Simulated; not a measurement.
# Sn2Sb4Zn2, PBE with spin-orbit coupling: a self-consistent calculation at fixed positions

Program: an electronic-structure code (development build), plane waves with its own PAW datasets. The cell is a known structure type with other elements put in, at an estimated volume. It was generated, and needn't be a real material.

## Input

Lengths are in Å, energies in eV and positions fractional. Keys for the starting density, mixing and convergence are left out.

```yaml
crystal:
  lattice:
    - [0.0, 6.269617, 0.0]
    - [6.269617, 0.0, 0.0]
    - [3.134809, 3.134809, -6.269617]
  atoms:
    - { symbol: Sn, position: [0.5, 0.5, 0.0] }
    - { symbol: Sn, position: [0.25, 0.75, 0.5] }
    - { symbol: Sb, position: [0.375, 0.362, 0.75] }
    - { symbol: Sb, position: [0.638, 0.125, 0.25] }
    - { symbol: Sb, position: [0.875, 0.888, 0.75] }
    - { symbol: Sb, position: [0.112, 0.625, 0.25] }
    - { symbol: Zn, position: [0.0, 0.0, 0.0] }
    - { symbol: Zn, position: [0.75, 0.25, 0.5] }
kpoints:
  mp_grid: { grid: [3, 3, 3], shift: [0.0, 0.0, 0.5] }
magnetization:
  noncollinear: true
  spin_orbit: true
scf:
  occupations: { method: fermi_dirac }
hamiltonian:
  pseudopotentials: { kind: paw_fr }
  xc: pbe
basis:
  ecutwfc: 420
```

## Result

- Free energy: -44638.7876 eV per cell, -5579.8485 eV per atom (its zero depends on the PAW datasets)
- Energy extrapolated to zero smearing: -44638.7860 eV per cell
- Valence electrons: 112
- k-points at the start of the run: 6
- Spin: spinor wavefunctions, with every site's spin moment under 0.01 μB

Electrons near each atom are the smooth valence density's integral over a sphere (radii in Å: Sn 1.40, Sb 1.40, Zn 1.40). The spheres may overlap, only waves up to 11 Å⁻¹ are summed, and the values aren't ionic charges.

| Atom | Electrons |
|---|---|
| Sn 1 | 12.36 |
| Sn 2 | 12.36 |
| Sb 3 | 13.22 |
| Sb 4 | 13.22 |
| Sb 5 | 13.22 |
| Sb 6 | 13.22 |
| Zn 7 | 11.28 |
| Zn 8 | 11.28 |

Long-wave Fourier components of the smooth valence density, as its integral over the cell times exp(-iG·r), in electrons:

| h k l | d, Å | Re | Im |
|---|---|---|---|
| 0 1 1 | 5.608 | 0.49 | 0.49 |
| 1 0 1 | 5.608 | 0.49 | -0.49 |
| 0 1 0 | 5.608 | 0.49 | -0.49 |
| 1 0 0 | 5.608 | 0.49 | 0.49 |
| 1 1 2 | 3.620 | 37.3 | -40.8 |
| 1 -1 1 | 3.620 | 37.3 | 40.8 |
| 1 -1 -1 | 3.620 | 37.3 | -40.8 |
| 1 1 0 | 3.620 | 37.3 | 40.8 |
| 0 1 2 | 3.478 | -1.15 | 1.15 |
| 1 0 2 | 3.478 | -1.15 | -1.15 |
| 0 1 -1 | 3.478 | -1.15 | -1.15 |
| 1 0 -1 | 3.478 | -1.15 | 1.15 |
| 0 0 2 | 3.135 | -2.70 | 0.00 |
| 0 2 1 | 3.135 | -2.46 | 0.00 |

This state isn't known to be the ground state.
